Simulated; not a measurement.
# Se2TlK, r2SCAN: a self-consistent calculation at fixed positions

Program: an electronic-structure code (development build), plane waves with its own PAW datasets. The cell is a known structure type with other elements put in, then strained and with its atoms displaced. It was generated, and needn't be a real material.

## Input

Lengths are in Å, energies in eV and positions fractional. Keys for the starting density, mixing and convergence are left out.

```yaml
crystal:
  lattice:
    - [0.004264, 4.082643, 0.001936]
    - [3.522842, -2.037628, 0.003362]
    - [-1.180894, 2.036326, -7.92533]
  atoms:
    - { symbol: Se, position: [0.749339, 0.744148, 0.181712] }
    - { symbol: Se, position: [0.206227, 0.242386, 0.812722] }
    - { symbol: Tl, position: [0.471671, 0.976547, 0.994122] }
    - { symbol: K, position: [0.010556, 0.539536, 0.479499] }
kpoints:
  mp_grid: { grid: [5, 5, 3], shift: [0.5, 0.5, 0.0] }
magnetization:
  spin_polarized: false
scf:
  occupations: { method: cold, width: 0.1659 }
  lower_state_search: "off"
hamiltonian:
  pseudopotentials: { kind: paw }
  xc: r2scan
basis:
  ecutwfc: 500
```

## Result

- Free energy: -23959.9125 eV per cell, -5989.9781 eV per atom (its zero depends on the PAW datasets)
- Energy extrapolated to zero smearing: -23959.9125 eV per cell
- Valence electrons: 54
- k-points at the start of the run: 38
- Spin: not polarised

Electrons near each atom are the smooth valence density's integral over a sphere (radii in Å: Se 1.40, Tl 1.40, K 1.40). The spheres may overlap, only waves up to 11 Å⁻¹ are summed, and the values aren't ionic charges.

| Atom | Electrons |
|---|---|
| Se 1 | 15.08 |
| Se 2 | 15.05 |
| Tl 3 | 11.24 |
| K 4 | 7.82 |

Long-wave Fourier components of the smooth valence density, as its integral over the cell times exp(-iG·r), in electrons:

| h k l | d, Å | Re | Im |
|---|---|---|---|
| 0 0 1 | 7.925 | 15.8 | -0.40 |
| 0 0 2 | 3.962 | -2.73 | 1.60 |
| 1 0 0 | 3.499 | 1.05 | -1.32 |
| 1 -1 1 | 3.492 | 4.13 | 1.96 |
| 0 1 0 | 3.486 | 2.48 | 2.57 |
| 1 0 1 | 3.388 | 9.26 | 1.54 |
| 1 -1 0 | 3.384 | 10.0 | 1.03 |
| 0 1 -1 | 3.382 | -8.63 | -1.74 |
| 1 0 -1 | 3.042 | -30.7 | -2.29 |
| 1 -1 2 | 3.035 | -28.4 | -5.15 |
| 0 1 1 | 3.029 | 32.1 | 1.87 |
| 1 0 2 | 2.835 | 11.5 | 1.59 |
| 0 1 -2 | 2.835 | -13.2 | 2.68 |
| 1 -1 -1 | 2.834 | 9.04 | 1.17 |

This state isn't known to be the ground state.
